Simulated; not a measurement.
# Cd2Rh4O8, r2SCAN: a self-consistent calculation at fixed positions

Program: an electronic-structure code (development build), plane waves with its own PAW datasets. The cell is a slab in vacuum. It was generated, and needn't be a real material.

## Input

Lengths are in Å, energies in eV and positions fractional. Keys for the starting density, mixing and convergence are left out.

```yaml
crystal:
  lattice:
    - [8.610646, 0.0, 0.0]
    - [-0.220954, 6.344541, 0.0]
    - [0.0, 0.0, 15.98908]
  atoms:
    - { symbol: Cd, position: [0.126673, 0.100695, 0.04638] }
    - { symbol: Cd, position: [0.371577, 0.602318, 0.047575] }
    - { symbol: Rh, position: [0.74668, 0.37453, 0.040678] }
    - { symbol: Rh, position: [0.509801, 0.133999, 0.144539] }
    - { symbol: Rh, position: [0.999798, 0.639145, 0.137199] }
    - { symbol: Rh, position: [0.745239, 0.857104, 0.042758] }
    - { symbol: O, position: [0.501852, 0.917024, 0.045847] }
    - { symbol: O, position: [0.767575, 0.642766, 0.126043] }
    - { symbol: O, position: [0.749812, 0.157429, 0.120906] }
    - { symbol: O, position: [0.941612, 0.402965, 0.035338] }
    - { symbol: O, position: [0.249001, 0.656546, 0.148598] }
    - { symbol: O, position: [0.968781, 0.830832, 0.05664] }
    - { symbol: O, position: [0.500527, 0.335654, 0.035546] }
    - { symbol: O, position: [0.303469, 0.168922, 0.143628] }
kpoints:
  mp_grid: { grid: [2, 3, 1], shift: [0.5, 0.0, 0.0] }
magnetization:
  spin_polarized: false
scf:
  occupations: { method: fermi_dirac }
  lower_state_search: "off"
hamiltonian:
  pseudopotentials: { kind: paw }
  xc: r2scan
basis:
  ecutwfc: 500
```

## Result

- Free energy: -46723.9832 eV per cell, -3337.4274 eV per atom (its zero depends on the PAW datasets)
- Energy extrapolated to zero smearing: -46723.8063 eV per cell
- Valence electrons: 156
- k-points at the start of the run: 3
- Spin: not polarised

Electrons near each atom are the smooth valence density's integral over a sphere (radii in Å: Cd 1.40, Rh 1.40, O 0.95). The spheres may overlap, only waves up to 11 Å⁻¹ are summed, and the values aren't ionic charges.

| Atom | Electrons |
|---|---|
| Cd 1 | 18.55 |
| Cd 2 | 18.90 |
| Rh 3 | 17.01 |
| Rh 4 | 16.36 |
| Rh 5 | 16.42 |
| Rh 6 | 16.32 |
| O 7 | 5.53 |
| O 8 | 5.61 |
| O 9 | 5.60 |
| O 10 | 5.74 |
| O 11 | 5.53 |
| O 12 | 5.78 |
| O 13 | 5.56 |
| O 14 | 5.61 |

Long-wave Fourier components of the smooth valence density, as its integral over the cell times exp(-iG·r), in electrons:

| h k l | d, Å | Re | Im |
|---|---|---|---|
| 0 0 1 | 15.989 | 129 | -70.2 |
| 1 0 0 | 8.605 | -2.53 | 9.15 |
| 0 0 2 | 7.995 | 68.8 | -102 |
| 1 0 1 | 7.578 | -0.60 | 11.2 |
| 1 0 -1 | 7.578 | -2.39 | 8.30 |
| 0 1 0 | 6.345 | -1.44 | 0.83 |
| 0 1 1 | 5.897 | -0.52 | 0.41 |
| 0 1 -1 | 5.897 | -2.71 | 0.90 |
| 1 0 2 | 5.857 | 3.90 | 11.1 |
| 1 0 -2 | 5.857 | -3.30 | 9.18 |
| 0 0 3 | 5.330 | 13.9 | -88.5 |
| 1 -1 0 | 5.194 | -4.63 | -14.4 |
| 1 1 0 | 5.024 | -3.90 | 11.5 |
| 0 1 2 | 4.970 | 0.30 | -0.17 |

This state isn't known to be the ground state.
